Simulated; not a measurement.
# O8CoH2Li2, r2SCAN: a self-consistent calculation at fixed positions

Program: an electronic-structure code (development build), plane waves with its own PAW datasets. The cell is a known structure type with other elements put in, then strained and with its atoms displaced. It was generated, and needn't be a real material.

## Input

Lengths are in Å, energies in eV and positions fractional. Keys for the starting density, mixing and convergence are left out.

```yaml
crystal:
  lattice:
    - [4.651489, 0.018811, -0.026478]
    - [2.311158, 4.813648, -0.098373]
    - [-0.162445, 2.006666, 5.032754]
  atoms:
    - { symbol: O, position: [0.039695, 0.238333, 0.929435] }
    - { symbol: O, position: [0.96485, 0.766007, 0.070414] }
    - { symbol: Co, position: [0.490069, 0.001089, 0.002664] }
    - { symbol: H, position: [0.737746, 0.533737, 0.66064] }
    - { symbol: H, position: [0.259182, 0.469811, 0.335208] }
    - { symbol: O, position: [0.551843, 0.277902, 0.671352] }
    - { symbol: O, position: [0.442147, 0.730947, 0.337548] }
    - { symbol: O, position: [0.951219, 0.727252, 0.54297] }
    - { symbol: O, position: [0.053872, 0.267449, 0.459253] }
    - { symbol: O, position: [0.484199, 0.750726, 0.813139] }
    - { symbol: O, position: [0.515332, 0.248164, 0.193045] }
    - { symbol: Li, position: [0.978627, 0.075129, 0.261026] }
    - { symbol: Li, position: [0.027046, 0.919609, 0.744557] }
kpoints:
  mp_grid: { grid: [5, 4, 4], shift: [0.5, 0.0, 0.0] }
magnetization:
  spin_polarized: false
scf:
  occupations: { method: fermi_dirac }
  lower_state_search: "off"
hamiltonian:
  pseudopotentials: { kind: paw }
  xc: r2scan
basis:
  ecutwfc: 500
```

## Result

- Free energy: -10095.9449 eV per cell, -776.6111 eV per atom (its zero depends on the PAW datasets)
- Energy extrapolated to zero smearing: -10095.6869 eV per cell
- Valence electrons: 73
- k-points at the start of the run: 42
- Spin: not polarised

Electrons near each atom are the smooth valence density's integral over a sphere (radii in Å: O 0.95, Co 1.39, H 0.66, Li 1.40). The spheres may overlap, only waves up to 11 Å⁻¹ are summed, and the values aren't ionic charges.

| Atom | Electrons |
|---|---|
| O 1 | 5.43 |
| O 2 | 5.41 |
| Co 3 | 17.26 |
| H 4 | 0.34 |
| H 5 | 0.34 |
| O 6 | 5.30 |
| O 7 | 5.32 |
| O 8 | 5.27 |
| O 9 | 5.27 |
| O 10 | 5.37 |
| O 11 | 5.37 |
| Li 12 | 4.35 |
| Li 13 | 4.38 |

Long-wave Fourier components of the smooth valence density, as its integral over the cell times exp(-iG·r), in electrons:

| h k l | d, Å | Re | Im |
|---|---|---|---|
| 0 0 1 | 5.067 | 11.8 | -0.11 |
| 0 1 0 | 4.494 | 15.2 | 0.00 |
| 0 1 1 | 4.175 | 15.9 | -0.77 |
| 1 1 0 | 4.153 | -10.2 | -0.79 |
| 1 0 0 | 4.106 | -9.79 | -1.44 |
| 1 0 -1 | 3.544 | -10.8 | -0.84 |
| 1 1 1 | 3.440 | -9.59 | -0.33 |
| 1 1 -1 | 3.023 | -14.3 | -0.78 |
| 1 0 1 | 2.924 | -13.3 | -0.49 |
| 0 1 -1 | 2.892 | 15.8 | 0.46 |
| 0 1 2 | 2.643 | 7.10 | 0.23 |
| 1 -1 -1 | 2.591 | -11.2 | -1.19 |
| 1 2 1 | 2.573 | -11.5 | -0.08 |
| 1 2 0 | 2.534 | -8.91 | -0.47 |

This state isn't known to be the ground state.
